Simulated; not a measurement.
# Ti2O4, PBE: a self-consistent calculation at fixed positions

Program: an electronic-structure code (development build), plane waves with its own PAW datasets. The cell is strained, with displaced atoms. It was generated, and needn't be a real material.

## Input

Lengths are in Å, energies in eV and positions fractional. Keys for the starting density, mixing and convergence are left out.

```yaml
crystal:
  lattice:
    - [-1.87288824, 1.84405783, 4.70912733]
    - [1.84448414, -1.86537025, 4.70630855]
    - [1.89881203, 1.89129404, -4.71759851]
  atoms:
    - { symbol: Ti, position: [0.99876832, 0.9956817, 0.98607068] }
    - { symbol: Ti, position: [0.75179039, 0.24826293, 0.4932532] }
    - { symbol: O, position: [0.17510582, 0.17397129, 0.99325767] }
    - { symbol: O, position: [0.92692843, 0.42604272, 0.49609117] }
    - { symbol: O, position: [0.57585806, 0.0650317, 0.4998819] }
    - { symbol: O, position: [0.81632316, 0.82882203, 0.00348137] }
kpoints:
  mp_grid: { grid: [5, 5, 7], shift: [0.5, 0.0, 0.0] }
magnetization:
  spin_polarized: false
scf:
  occupations: { method: gaussian, width: 0.0298 }
  lower_state_search: "off"
hamiltonian:
  pseudopotentials: { kind: paw }
  xc: pbe
basis:
  ecutwfc: 420
```

## Result

- Free energy: -7272.5008 eV per cell, -1212.0835 eV per atom (its zero depends on the PAW datasets)
- Energy extrapolated to zero smearing: -7272.5008 eV per cell
- Valence electrons: 48
- k-points at the start of the run: 88
- Spin: not polarised

Electrons near each atom are the smooth valence density's integral over a sphere (radii in Å: Ti 1.40, O 0.95). The spheres may overlap, only waves up to 11 Å⁻¹ are summed, and the values aren't ionic charges.

| Atom | Electrons |
|---|---|
| Ti 1 | 13.28 |
| Ti 2 | 13.23 |
| O 3 | 5.97 |
| O 4 | 5.96 |
| O 5 | 5.92 |
| O 6 | 5.91 |

Long-wave Fourier components of the smooth valence density, as its integral over the cell times exp(-iG·r), in electrons:

| h k l | d, Å | Re | Im |
|---|---|---|---|
| 1 1 -1 | 4.708 | 0.04 | -0.10 |
| 1 0 -1 | 3.485 | 11.4 | -12.8 |
| 0 1 -1 | 3.477 | 12.4 | 11.4 |
| 0 1 0 | 3.471 | 12.7 | -11.9 |
| 1 0 0 | 3.466 | 12.2 | 12.6 |
| 0 0 1 | 2.662 | -0.02 | 0.28 |
| 1 -1 0 | 2.626 | 0.00 | 0.61 |
| 2 1 -2 | 2.412 | -1.06 | -2.56 |
| 1 2 -2 | 2.408 | -2.21 | 0.92 |
| 1 2 -1 | 2.398 | -1.16 | -1.66 |
| 2 1 -1 | 2.397 | -1.84 | 1.05 |
| 2 2 -2 | 2.354 | 8.17 | -1.14 |
| 1 1 -2 | 2.325 | 1.97 | -1.27 |
| 1 1 0 | 2.310 | 2.53 | 0.03 |

This state isn't known to be the ground state.
